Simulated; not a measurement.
# S2Er2F2, r2SCAN: a self-consistent calculation at fixed positions

Program: an electronic-structure code (development build), plane waves with its own PAW datasets. The cell is a slab in vacuum. It was generated, and needn't be a real material.

## Input

Lengths are in Å, energies in eV and positions fractional. Keys for the starting density, mixing and convergence are left out.

```yaml
crystal:
  lattice:
    - [4.073739, 0.0, 0.0]
    - [-2.032488, 3.556194, 0.0]
    - [0.0, 0.0, 17.4077]
  atoms:
    - { symbol: S, position: [0.194931, 0.753378, 0.251529] }
    - { symbol: S, position: [0.509468, 0.414886, 0.074879] }
    - { symbol: Er, position: [0.190948, 0.760377, 0.403187], spin: 3.0 }
    - { symbol: F, position: [0.858846, 0.057847, 0.403504] }
    - { symbol: F, position: [0.548932, 0.418777, 0.404402] }
    - { symbol: Er, position: [0.90691, 0.129012, 0.164064], spin: -3.0 }
kpoints:
  mp_grid: { grid: [5, 5, 1], shift: [0.5, 0.0, 0.0] }
magnetization:
  spin_polarized: true
scf:
  occupations: { method: fermi_dirac, width: 0.0135 }
hamiltonian:
  pseudopotentials: { kind: paw }
  xc: r2scan
basis:
  ecutwfc: 500
```

## Result

- Free energy: -27641.8154 eV per cell, -4606.9692 eV per atom (its zero depends on the PAW datasets)
- Energy extrapolated to zero smearing: -27641.8128 eV per cell
- Valence electrons: 70
- k-points at the start of the run: 13
- Spin: collinear
- Total spin moment of the cell: about -0.2 μB

Electrons near each atom are the smooth valence density's integral over a sphere (radii in Å: S 1.32, Er 1.40, F 0.96). The spheres may overlap, only waves up to 11 Å⁻¹ are summed, and the values aren't ionic charges. The spin moments are the program's own, from other spheres that don't overlap.

| Atom | Electrons | Spin moment, μB |
|---|---|---|
| S 1 | 5.42 | 0.00 |
| S 2 | 5.24 | 0.00 |
| Er 3 | 19.78 | 2.80 |
| F 4 | 6.77 | 0.00 |
| F 5 | 6.77 | 0.00 |
| Er 6 | 19.69 | -2.96 |

Long-wave Fourier components of the smooth valence density, as the integral over the cell of the density times exp(-iG·r), in electrons:

| h k l | d, Å | Re | Im |
|---|---|---|---|
| 0 0 1 | 17.408 | -12.7 | -47.4 |
| 0 0 2 | 8.704 | -0.02 | 9.70 |
| 0 0 3 | 5.803 | -9.91 | -32.1 |
| 0 0 4 | 4.352 | -29.4 | 30.0 |
| 0 1 0 | 3.556 | 9.37 | 0.97 |
| 1 0 0 | 3.537 | 14.7 | -2.60 |
| 1 -1 0 | 3.533 | -5.93 | 6.97 |
| 0 1 1 | 3.484 | 0.80 | -24.8 |
| 0 1 -1 | 3.484 | 2.88 | -7.29 |
| 0 0 5 | 3.482 | 31.5 | 5.38 |
| 1 0 1 | 3.466 | 0.29 | -1.66 |
| 1 0 -1 | 3.466 | 1.07 | 24.2 |
| 1 -1 1 | 3.462 | 18.6 | 14.9 |
| 1 -1 -1 | 3.462 | 2.52 | 6.34 |

This state isn't known to be the ground state. An open f shell has many self-consistent states, and a run often ends in a higher one.
